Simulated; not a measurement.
# Lu3O8P2, PBE: a self-consistent calculation at fixed positions

Program: an electronic-structure code (development build), plane waves with its own PAW datasets. The cell is a known structure type with other elements put in, at an estimated volume. It was generated, and needn't be a real material.

## Input

Lengths are in Å, energies in eV and positions fractional. Keys for the starting density, mixing and convergence are left out.

```yaml
crystal:
  lattice:
    - [1.908786, -4.898306, 0.0]
    - [1.908786, -2.077241, -4.436043]
    - [5.3306, 4.898306, 0.0]
  atoms:
    - { symbol: Lu, position: [0.416, 0.792, 0.624] }
    - { symbol: Lu, position: [0.584, 0.208, 0.376] }
    - { symbol: O, position: [0.674, 0.663, 0.011] }
    - { symbol: O, position: [0.326, 0.337, 0.989] }
    - { symbol: Lu, position: [0.0, 0.0, 0.0] }
    - { symbol: O, position: [0.027, 0.258, 0.312] }
    - { symbol: O, position: [0.027, 0.715, 0.312] }
    - { symbol: O, position: [0.57, 0.715, 0.312] }
    - { symbol: O, position: [0.973, 0.742, 0.688] }
    - { symbol: O, position: [0.43, 0.285, 0.688] }
    - { symbol: O, position: [0.973, 0.285, 0.688] }
    - { symbol: P, position: [0.824, 0.588, 0.236] }
    - { symbol: P, position: [0.176, 0.412, 0.764] }
kpoints:
  mp_grid: { grid: [4, 4, 3], shift: [0.0, 0.0, 0.0] }
magnetization:
  spin_polarized: false
scf:
  occupations: { method: fermi_dirac }
  lower_state_search: "off"
hamiltonian:
  pseudopotentials: { kind: paw }
  xc: pbe
basis:
  ecutwfc: 420
```

## Result

- Free energy: -50254.6382 eV per cell, -3865.7414 eV per atom (its zero depends on the PAW datasets)
- Energy extrapolated to zero smearing: -50254.5278 eV per cell
- Valence electrons: 133
- k-points at the start of the run: 17
- Spin: not polarised

Electrons near each atom are the smooth valence density's integral over a sphere (radii in Å: Lu 1.40, O 0.95, P 1.39). The spheres may overlap, only waves up to 11 Å⁻¹ are summed, and the values aren't ionic charges.

| Atom | Electrons |
|---|---|
| Lu 1 | 22.79 |
| Lu 2 | 22.79 |
| O 3 | 5.94 |
| O 4 | 5.94 |
| Lu 5 | 22.63 |
| O 6 | 5.98 |
| O 7 | 5.98 |
| O 8 | 5.98 |
| O 9 | 5.98 |
| O 10 | 5.98 |
| O 11 | 5.98 |
| P 12 | 11.33 |
| P 13 | 11.33 |

Long-wave Fourier components of the smooth valence density, as its integral over the cell times exp(-iG·r), in electrons:

| h k l | d, Å | Re | Im |
|---|---|---|---|
| 0 0 1 | 6.572 | -10.5 | 0.00 |
| 0 1 0 | 4.436 | 15.5 | 0.00 |
| 1 0 -1 | 4.436 | 15.5 | 0.00 |
| 1 1 0 | 4.436 | 15.5 | 0.00 |
| 0 1 1 | 4.133 | -6.00 | 0.00 |
| 1 0 0 | 4.133 | -6.00 | 0.00 |
| 1 1 -1 | 4.133 | -6.00 | 0.00 |
| 0 1 -1 | 3.345 | 21.5 | 0.00 |
| 1 0 -2 | 3.345 | 21.5 | 0.00 |
| 1 1 1 | 3.345 | 21.5 | 0.00 |
| 0 0 2 | 3.286 | 4.18 | 0.00 |
| 0 1 2 | 2.981 | 46.8 | 0.00 |
| 1 0 1 | 2.981 | 46.8 | 0.00 |
| 1 1 -2 | 2.981 | 46.8 | 0.00 |

This state isn't known to be the ground state.
